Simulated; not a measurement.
# Tl2Ga2Ir4, r2SCAN: a self-consistent calculation at fixed positions

Program: an electronic-structure code (development build), plane waves with its own PAW datasets. The cell is a known structure type with other elements put in, at an estimated volume. It was generated, and needn't be a real material.

## Input

Lengths are in Å, energies in eV and positions fractional. Keys for the starting density, mixing and convergence are left out.

```yaml
crystal:
  lattice:
    - [0.0, 0.0, 5.93217316]
    - [3.72228413, -3.72228413, 2.96608658]
    - [3.72228413, 3.72228413, -2.96608658]
  atoms:
    - { symbol: Tl, position: [0.25, 0.0, 0.0] }
    - { symbol: Tl, position: [0.75, 0.0, 0.0] }
    - { symbol: Ga, position: [0.75, 0.5, 0.5] }
    - { symbol: Ga, position: [0.25, 0.5, 0.5] }
    - { symbol: Ir, position: [0.657, 0.5, 0.814] }
    - { symbol: Ir, position: [0.157, 0.186, 0.5] }
    - { symbol: Ir, position: [0.343, 0.5, 0.186] }
    - { symbol: Ir, position: [0.843, 0.814, 0.5] }
kpoints:
  mp_grid: { grid: [4, 4, 4], shift: [0.0, 0.5, 0.5] }
magnetization:
  spin_polarized: false
scf:
  occupations: { method: fermi_dirac, width: 0.109 }
  lower_state_search: "off"
hamiltonian:
  pseudopotentials: { kind: paw }
  xc: r2scan
basis:
  ecutwfc: 500
```

## Result

- Free energy: -78283.0571 eV per cell, -9785.3821 eV per atom (its zero depends on the PAW datasets)
- Energy extrapolated to zero smearing: -78282.9448 eV per cell
- Valence electrons: 120
- k-points at the start of the run: 11
- Spin: not polarised

Electrons near each atom are the smooth valence density's integral over a sphere (radii in Å: Tl 1.40, Ga 1.40, Ir 1.40). The spheres may overlap, only waves up to 11 Å⁻¹ are summed, and the values aren't ionic charges.

| Atom | Electrons |
|---|---|
| Tl 1 | 11.25 |
| Tl 2 | 11.25 |
| Ga 3 | 13.45 |
| Ga 4 | 13.45 |
| Ir 5 | 16.02 |
| Ir 6 | 16.02 |
| Ir 7 | 16.02 |
| Ir 8 | 16.02 |

Long-wave Fourier components of the smooth valence density, as its integral over the cell times exp(-iG·r), in electrons:

| h k l | d, Å | Re | Im |
|---|---|---|---|
| 0 1 0 | 5.264 | -19.4 | 0.00 |
| 0 0 1 | 5.264 | -19.4 | 0.00 |
| 0 1 1 | 3.722 | 18.5 | 0.00 |
| 0 1 -1 | 3.722 | 18.5 | 0.00 |
| 2 1 -1 | 2.966 | 7.79 | 0.00 |
| 1 2 0 | 2.903 | -29.8 | 0.00 |
| 1 0 1 | 2.903 | -29.8 | 0.00 |
| 1 0 -2 | 2.903 | 29.8 | 0.00 |
| 1 1 1 | 2.903 | 29.8 | 0.00 |
| 1 1 -2 | 2.903 | -29.8 | 0.00 |
| 1 2 -1 | 2.903 | 29.8 | 0.00 |
| 1 -1 0 | 2.903 | 29.8 | 0.00 |
| 1 -1 -1 | 2.903 | -29.8 | 0.00 |
| 0 2 0 | 2.632 | 33.7 | 0.00 |

This state isn't known to be the ground state.
